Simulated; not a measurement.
# Cs2H6Ga6, PBE: a self-consistent calculation at fixed positions

Program: an electronic-structure code (development build), plane waves with its own PAW datasets. The cell is a known structure type with other elements put in, then strained and with its atoms displaced. It was generated, and needn't be a real material.

## Input

Lengths are in Å, energies in eV and positions fractional. Keys for the starting density, mixing and convergence are left out.

```yaml
crystal:
  lattice:
    - [-0.042762, 5.542633, 5.493511]
    - [5.45324, 0.029197, 5.421551]
    - [5.422285, 5.439718, 0.060153]
  atoms:
    - { symbol: Cs, position: [0.24949, 0.25232, 0.248522] }
    - { symbol: Cs, position: [0.751304, 0.74027, 0.755706] }
    - { symbol: H, position: [0.750035, 0.245452, 0.242949] }
    - { symbol: H, position: [0.244971, 0.765822, 0.236746] }
    - { symbol: H, position: [0.247432, 0.750885, 0.751767] }
    - { symbol: H, position: [0.755333, 0.252429, 0.752334] }
    - { symbol: H, position: [0.25323, 0.240178, 0.747118] }
    - { symbol: H, position: [0.760623, 0.759924, 0.23665] }
    - { symbol: Ga, position: [0.867769, 0.131742, 0.124764] }
    - { symbol: Ga, position: [0.134862, 0.879182, 0.11936] }
    - { symbol: Ga, position: [0.118102, 0.87144, 0.88043] }
    - { symbol: Ga, position: [0.870346, 0.125712, 0.873844] }
    - { symbol: Ga, position: [0.126922, 0.128399, 0.871684] }
    - { symbol: Ga, position: [0.868823, 0.884067, 0.122562] }
kpoints:
  mp_grid: { grid: [3, 3, 3], shift: [0.5, 0.5, 0.5] }
magnetization:
  spin_polarized: false
scf:
  occupations: { method: fermi_dirac }
  lower_state_search: "off"
hamiltonian:
  pseudopotentials: { kind: paw }
  xc: pbe
basis:
  ecutwfc: 420
```

## Result

- Free energy: -34107.5636 eV per cell, -2436.2545 eV per atom (its zero depends on the PAW datasets)
- Energy extrapolated to zero smearing: -34107.5636 eV per cell
- Valence electrons: 102
- k-points at the start of the run: 14
- Spin: not polarised

Electrons near each atom are the smooth valence density's integral over a sphere (radii in Å: Cs 1.40, H 0.66, Ga 1.40). The spheres may overlap, only waves up to 11 Å⁻¹ are summed, and the values aren't ionic charges.

| Atom | Electrons |
|---|---|
| Cs 1 | 6.66 |
| Cs 2 | 6.66 |
| H 3 | 0.88 |
| H 4 | 0.91 |
| H 5 | 0.80 |
| H 6 | 0.86 |
| H 7 | 0.86 |
| H 8 | 0.89 |
| Ga 9 | 14.65 |
| Ga 10 | 14.60 |
| Ga 11 | 14.68 |
| Ga 12 | 14.77 |
| Ga 13 | 14.63 |
| Ga 14 | 14.93 |

Long-wave Fourier components of the smooth valence density, as its integral over the cell times exp(-iG·r), in electrons:

| h k l | d, Å | Re | Im |
|---|---|---|---|
| 1 0 0 | 6.381 | 49.3 | 0.69 |
| 1 1 1 | 6.316 | 49.5 | 0.01 |
| 0 1 0 | 6.270 | 49.8 | -1.11 |
| 0 0 1 | 6.223 | 51.0 | 0.40 |
| 1 0 1 | 5.475 | 34.9 | 1.55 |
| 0 1 1 | 5.459 | 35.3 | -0.47 |
| 1 1 0 | 5.426 | 35.4 | -0.18 |
| 2 1 1 | 3.902 | 25.6 | 1.56 |
| 1 -1 0 | 3.892 | 26.6 | 0.66 |
| 1 0 -1 | 3.852 | 27.5 | -0.55 |
| 1 2 1 | 3.845 | 27.0 | -0.50 |
| 1 1 2 | 3.840 | 27.3 | 0.14 |
| 0 1 -1 | 3.808 | 28.4 | 0.65 |
| 2 0 1 | 3.333 | 11.2 | 1.74 |

This state isn't known to be the ground state.
